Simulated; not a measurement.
# VO2Li, PBE0: a self-consistent calculation at fixed positions

Program: an electronic-structure code (development build), plane waves with its own PAW datasets. The cell is strained, with displaced atoms. It was generated, and needn't be a real material.

## Input

Lengths are in Å, energies in eV and positions fractional. Keys for the starting density, mixing and convergence are left out.

```yaml
crystal:
  lattice:
    - [2.884607, 0.099283, 0.022637]
    - [-1.356322, 2.431376, -0.062633]
    - [-1.374354, 0.674523, 4.883488]
  atoms:
    - { symbol: V, position: [0.497495, 0.517119, 0.500569], spin: 2.0 }
    - { symbol: O, position: [0.245103, 0.753599, 0.734029] }
    - { symbol: O, position: [0.765336, 0.243336, 0.272299] }
    - { symbol: Li, position: [0.002251, 0.02109, 0.00257] }
kpoints:
  mp_grid: { grid: [7, 7, 4], shift: [0, 0, 0] }
magnetization:
  spin_polarized: true
scf:
  occupations: { method: fermi_dirac, width: 0.0545 }
hamiltonian:
  pseudopotentials: { kind: paw }
  xc: pbe0
basis:
  ecutwfc: 420
```

## Result

- Free energy: -4255.5645 eV per cell, -1063.8911 eV per atom (its zero depends on the PAW datasets)
- Energy extrapolated to zero smearing: -4255.5645 eV per cell
- Valence electrons: 28
- k-points at the start of the run: 99
- Spin: collinear
- Total spin moment of the cell: about 2.0 μB

Electrons near each atom are the smooth valence density's integral over a sphere (radii in Å: V 1.40, O 0.95, Li 1.40). The spheres may overlap, only waves up to 11 Å⁻¹ are summed, and the values aren't ionic charges. The spin moments are the program's own, from other spheres that don't overlap.

| Atom | Electrons | Spin moment, μB |
|---|---|---|
| V 1 | 13.03 | 1.46 |
| O 2 | 5.82 | 0.03 |
| O 3 | 5.82 | 0.03 |
| Li 4 | 3.39 | 0.00 |

Long-wave Fourier components of the smooth valence density, as its integral over the cell times exp(-iG·r), in electrons:

| h k l | d, Å | Re | Im |
|---|---|---|---|
| 0 0 1 | 4.908 | -9.56 | 0.03 |
| 1 0 0 | 2.527 | -4.97 | -0.15 |
| 0 1 0 | 2.458 | -5.04 | 0.53 |
| 0 0 2 | 2.454 | 1.27 | 0.20 |
| 1 0 -1 | 2.429 | 0.95 | 0.24 |
| 1 -1 -1 | 2.371 | -4.94 | -0.64 |
| 1 -1 0 | 2.321 | 0.98 | 1.34 |
| 0 1 1 | 2.316 | 0.96 | -0.92 |
| 1 0 1 | 2.100 | 14.0 | -0.31 |
| 0 1 -1 | 2.095 | 14.0 | -0.61 |
| 1 -1 -2 | 1.988 | 13.1 | 0.94 |
| 1 0 -2 | 1.941 | -3.07 | -0.10 |
| 1 -1 1 | 1.902 | -2.76 | -0.59 |
| 0 1 2 | 1.856 | -2.68 | 0.34 |

This state isn't known to be the ground state. A hybrid can settle in a wrong state on a partly filled d or f shell, so these values are doubtful.
